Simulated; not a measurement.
# Se4Ag2In2, a composed functional: a self-consistent calculation at fixed positions

Program: an electronic-structure code (development build), plane waves with its own PAW datasets. The cell is strained, with displaced atoms. It was generated, and needn't be a real material.

## Input

Lengths are in Å, energies in eV and positions fractional. Keys for the starting density, mixing and convergence are left out.

```yaml
crystal:
  lattice:
    - [0.00662, 6.21465, 0.025656]
    - [6.261845, 0.00662, 0.048704]
    - [3.087703, 3.086125, -5.87223]
  atoms:
    - { symbol: Se, position: [0.360054, 0.460432, 0.716487] }
    - { symbol: Se, position: [0.641825, 0.119304, 0.227729] }
    - { symbol: Se, position: [0.862918, 0.835931, 0.773015] }
    - { symbol: Se, position: [0.174412, 0.594571, 0.230435] }
    - { symbol: Ag, position: [0.952179, 0.008673, 0.038155] }
    - { symbol: Ag, position: [0.720537, 0.273381, 0.505217] }
    - { symbol: In, position: [0.53311, 0.515263, 0.971045] }
    - { symbol: In, position: [0.204158, 0.767096, 0.528093] }
kpoints:
  mp_grid: { grid: [3, 3, 3], shift: [0.5, 0.5, 0.0] }
magnetization:
  spin_polarized: false
scf:
  occupations: { method: cold, width: 0.116 }
  lower_state_search: "off"
hamiltonian:
  pseudopotentials: { kind: paw }
  xc: { exchange: { rpw86: 0.24, pbe: 0.76 }, correlation: lyp }
basis:
  ecutwfc: 420
```

## Result

- Free energy: -48317.8248 eV per cell, -6039.7281 eV per atom (its zero depends on the PAW datasets)
- Energy extrapolated to zero smearing: -48317.8248 eV per cell
- Valence electrons: 128
- k-points at the start of the run: 14
- Spin: not polarised

Electrons near each atom are the smooth valence density's integral over a sphere (radii in Å: Se 1.40, Ag 1.40, In 1.40). The spheres may overlap, only waves up to 11 Å⁻¹ are summed, and the values aren't ionic charges.

| Atom | Electrons |
|---|---|
| Se 1 | 15.16 |
| Se 2 | 15.28 |
| Se 3 | 15.30 |
| Se 4 | 15.01 |
| Ag 5 | 18.20 |
| Ag 6 | 17.90 |
| In 7 | 11.65 |
| In 8 | 11.65 |

Long-wave Fourier components of the smooth valence density, as the integral over the cell of the density times exp(-iG·r), in electrons:

| h k l | d, Å | Re | Im |
|---|---|---|---|
| 0 0 1 | 5.909 | 2.32 | 0.11 |
| 0 1 0 | 5.569 | -3.18 | 1.17 |
| 1 0 0 | 5.519 | 3.16 | 11.5 |
| 0 1 1 | 5.497 | -1.04 | -2.28 |
| 1 0 1 | 5.482 | 8.51 | 1.86 |
| 1 1 1 | 4.415 | 0.40 | 0.48 |
| 1 -1 0 | 4.406 | -0.44 | 9.36 |
| 1 1 0 | 3.566 | 47.9 | 49.3 |
| 1 -1 1 | 3.541 | 43.3 | 50.8 |
| 1 -1 -1 | 3.524 | 34.1 | -29.3 |
| 1 1 2 | 3.509 | 48.5 | -52.0 |
| 0 1 -1 | 3.358 | 19.3 | 15.9 |
| 1 0 -1 | 3.340 | 6.97 | 5.01 |
| 1 0 2 | 3.315 | -1.68 | 8.63 |

This state isn't known to be the ground state.
